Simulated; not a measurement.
# C8K8P, r2SCAN: a self-consistent calculation at fixed positions

Program: an electronic-structure code (development build), plane waves with its own PAW datasets. The cell is a crystal's, with a point defect. It was generated, and needn't be a real material.

## Input

Lengths are in Å, energies in eV and positions fractional. Keys for the starting density, mixing and convergence are left out.

```yaml
crystal:
  lattice:
    - [3.648576, 6.991782, 0.25714]
    - [7.71964, -4.893416, -0.247056]
    - [4.943122, -0.430325, -7.7835]
  atoms:
    - { symbol: C, position: [0.251976, 0.374071, 0.750531] }
    - { symbol: C, position: [0.24809, 0.883777, 0.739697] }
    - { symbol: C, position: [0.739573, 0.120705, 0.759039] }
    - { symbol: C, position: [0.74663, 0.62068, 0.75025] }
    - { symbol: C, position: [0.259249, 0.379634, 0.252531] }
    - { symbol: C, position: [0.239438, 0.86443, 0.261752] }
    - { symbol: C, position: [0.737756, 0.133017, 0.250203] }
    - { symbol: C, position: [0.758742, 0.62614, 0.24673] }
    - { symbol: K, position: [0.990902, 0.009063, 0.996482] }
    - { symbol: K, position: [0.007548, 0.509052, 0.992649] }
    - { symbol: K, position: [0.497034, 0.743364, 0.003677] }
    - { symbol: K, position: [0.497116, 0.251453, 0.00471] }
    - { symbol: K, position: [0.004239, 0.008388, 0.495601] }
    - { symbol: K, position: [0.006529, 0.505262, 0.499411] }
    - { symbol: K, position: [0.48731, 0.757582, 0.502405] }
    - { symbol: K, position: [0.493096, 0.251626, 0.500936] }
    - { symbol: P, position: [0.465324, 0.409497, 0.178752] }
kpoints:
  mp_grid: { grid: [3, 3, 3], shift: [0.0, 0.0, 0.5] }
magnetization:
  spin_polarized: false
scf:
  occupations: { method: gaussian, width: 0.1423 }
  lower_state_search: "off"
hamiltonian:
  pseudopotentials: { kind: paw }
  xc: r2scan
total_charge: 1
basis:
  ecutwfc: 500
```

## Result

- Free energy: -15068.1182 eV per cell, -886.3599 eV per atom (its zero depends on the PAW datasets)
- Energy extrapolated to zero smearing: -15067.8721 eV per cell
- Valence electrons: 108
- k-points at the start of the run: 14
- Spin: not polarised

Electrons near each atom are the smooth valence density's integral over a sphere (radii in Å: C 1.06, K 1.40, P 1.39). The spheres may overlap, only waves up to 11 Å⁻¹ are summed, and the values aren't ionic charges.

| Atom | Electrons |
|---|---|
| C 1 | 3.00 |
| C 2 | 3.00 |
| C 3 | 2.99 |
| C 4 | 2.99 |
| C 5 | 3.71 |
| C 6 | 3.00 |
| C 7 | 2.99 |
| C 8 | 2.98 |
| K 9 | 7.80 |
| K 10 | 7.80 |
| K 11 | 7.88 |
| K 12 | 7.87 |
| K 13 | 7.80 |
| K 14 | 7.80 |
| K 15 | 7.80 |
| K 16 | 7.87 |
| P 17 | 5.10 |

Long-wave Fourier components of the smooth valence density, as its integral over the cell times exp(-iG·r), in electrons:

| h k l | d, Å | Re | Im |
|---|---|---|---|
| 0 1 1 | 7.944 | -4.48 | 2.22 |
| 0 1 0 | 7.752 | -3.99 | -2.57 |
| 0 0 1 | 7.728 | 1.55 | -3.89 |
| 1 0 0 | 7.600 | -4.55 | -2.74 |
| 1 0 1 | 6.283 | -2.61 | 5.40 |
| 1 -1 0 | 6.084 | 3.23 | -1.15 |
| 1 1 1 | 5.646 | 4.62 | -0.81 |
| 1 -1 -1 | 5.349 | 3.87 | 3.43 |
| 1 1 0 | 4.945 | 2.78 | 3.97 |
| 1 0 -1 | 4.834 | -0.72 | -1.59 |
| 0 2 1 | 4.553 | 3.28 | -0.53 |
| 0 1 2 | 4.539 | 1.01 | 3.43 |
| 0 1 -1 | 4.431 | -0.37 | -3.55 |
| 1 -1 1 | 4.361 | 1.14 | -2.21 |

This state isn't known to be the ground state.
